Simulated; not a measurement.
# Pd3GaN, r2SCAN: a self-consistent calculation at fixed positions

Program: an electronic-structure code (development build), plane waves with its own PAW datasets. The cell is a known structure type with other elements put in, at an estimated volume. It was generated, and needn't be a real material.

## Input

Lengths are in Å, energies in eV and positions fractional. Keys for the starting density, mixing and convergence are left out.

```yaml
crystal:
  lattice:
    - [4.30275056, 0.0, 0.0]
    - [0.0, 4.30275056, 0.0]
    - [0.0, 0.0, 4.30275056]
  atoms:
    - { symbol: Pd, position: [0.0, 0.5, 0.5] }
    - { symbol: Pd, position: [0.5, 0.0, 0.5] }
    - { symbol: Pd, position: [0.5, 0.5, 0.0] }
    - { symbol: Ga, position: [0.5, 0.5, 0.5] }
    - { symbol: "N", position: [0.0, 0.0, 0.0] }
kpoints:
  mp_grid: { grid: [4, 4, 4], shift: [0.5, 0.5, 0.5] }
magnetization:
  spin_polarized: false
scf:
  occupations: { method: fermi_dirac }
  lower_state_search: "off"
hamiltonian:
  pseudopotentials: { kind: paw }
  xc: r2scan
basis:
  ecutwfc: 500
```

## Result

- Free energy: -25123.7572 eV per cell, -5024.7514 eV per atom (its zero depends on the PAW datasets)
- Energy extrapolated to zero smearing: -25123.6920 eV per cell
- Valence electrons: 72
- k-points at the start of the run: 4
- Spin: not polarised

Electrons near each atom are the smooth valence density's integral over a sphere (radii in Å: Pd 1.40, Ga 1.40, N 1.02). The spheres may overlap, only waves up to 11 Å⁻¹ are summed, and the values aren't ionic charges.

| Atom | Electrons |
|---|---|
| Pd 1 | 17.54 |
| Pd 2 | 17.54 |
| Pd 3 | 17.54 |
| Ga 4 | 14.24 |
| N 5 | 4.12 |

Long-wave Fourier components of the smooth valence density, as its integral over the cell times exp(-iG·r), in electrons:

| h k l | d, Å | Re | Im |
|---|---|---|---|
| 0 0 1 | 4.303 | -20.9 | 0.00 |
| 0 1 0 | 4.303 | -20.9 | 0.00 |
| 1 0 0 | 4.303 | -20.9 | 0.00 |
| 0 1 1 | 3.042 | 0.65 | 0.00 |
| 0 1 -1 | 3.042 | 0.65 | 0.00 |
| 1 0 1 | 3.042 | 0.65 | 0.00 |
| 1 0 -1 | 3.042 | 0.65 | 0.00 |
| 1 1 0 | 3.042 | 0.65 | 0.00 |
| 1 -1 0 | 3.042 | 0.65 | 0.00 |
| 1 1 1 | 2.484 | 23.9 | 0.00 |
| 1 1 -1 | 2.484 | 23.9 | 0.00 |
| 1 -1 1 | 2.484 | 23.9 | 0.00 |
| 1 -1 -1 | 2.484 | 23.9 | 0.00 |
| 0 0 2 | 2.151 | 34.3 | 0.00 |

This state isn't known to be the ground state.
